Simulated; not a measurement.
# Mo2Pt2Tb, r2SCAN: a self-consistent calculation at fixed positions

Program: an electronic-structure code (development build), plane waves with its own PAW datasets. The cell is a known structure type with other elements put in, at an estimated volume. It was generated, and needn't be a real material.

## Input

Lengths are in Å, energies in eV and positions fractional. Keys for the starting density, mixing and convergence are left out.

```yaml
crystal:
  lattice:
    - [0.0, 4.237512, 0.0]
    - [4.237512, 0.0, 0.0]
    - [2.118756, 2.118756, -4.980292]
  atoms:
    - { symbol: Mo, position: [0.375, 0.375, 0.25] }
    - { symbol: Mo, position: [0.625, 0.625, 0.75] }
    - { symbol: Pt, position: [0.75, 0.25, 0.5] }
    - { symbol: Pt, position: [0.25, 0.75, 0.5] }
    - { symbol: Tb, position: [0.0, 0.0, 0.0] }
kpoints:
  mp_grid: { grid: [5, 5, 4], shift: [0.0, 0.0, 0.0] }
magnetization:
  spin_polarized: false
scf:
  occupations: { method: gaussian, width: 0.018 }
  lower_state_search: standard
hamiltonian:
  pseudopotentials: { kind: paw }
  xc: r2scan
basis:
  ecutwfc: 500
```

## Result

- Free energy: -44959.2289 eV per cell, -8991.8458 eV per atom (its zero depends on the PAW datasets)
- Energy extrapolated to zero smearing: -44959.2276 eV per cell
- Valence electrons: 83
- k-points at the start of the run: 51 (the crystal's symmetry wasn't imposed)
- Spin: not polarised

Electrons near each atom are the smooth valence density's integral over a sphere (radii in Å: Mo 1.40, Pt 1.40, Tb 1.40). The spheres may overlap, only waves up to 11 Å⁻¹ are summed, and the values aren't ionic charges.

| Atom | Electrons |
|---|---|
| Mo 1 | 13.16 |
| Mo 2 | 13.16 |
| Pt 3 | 17.51 |
| Pt 4 | 17.51 |
| Tb 5 | 16.80 |

Long-wave Fourier components of the smooth valence density, as its integral over the cell times exp(-iG·r), in electrons:

| h k l | d, Å | Re | Im |
|---|---|---|---|
| 0 0 1 | 4.980 | -14.1 | 0.00 |
| 1 1 1 | 2.996 | 5.20 | 0.00 |
| 1 -1 0 | 2.996 | 5.19 | 0.00 |
| 0 1 2 | 2.614 | 19.5 | 0.00 |
| 0 1 -1 | 2.614 | 19.5 | 0.00 |
| 1 0 2 | 2.614 | 19.5 | 0.00 |
| 1 0 -1 | 2.614 | 19.5 | 0.00 |
| 1 1 0 | 2.567 | 28.5 | 0.00 |
| 1 1 2 | 2.567 | 28.5 | 0.00 |
| 1 -1 1 | 2.567 | 28.5 | 0.00 |
| 1 -1 -1 | 2.567 | 28.5 | 0.00 |
| 0 0 2 | 2.490 | 15.5 | 0.00 |
| 0 2 1 | 2.119 | 32.1 | 0.00 |
| 2 0 1 | 2.119 | 32.1 | 0.00 |

This state isn't known to be the ground state.
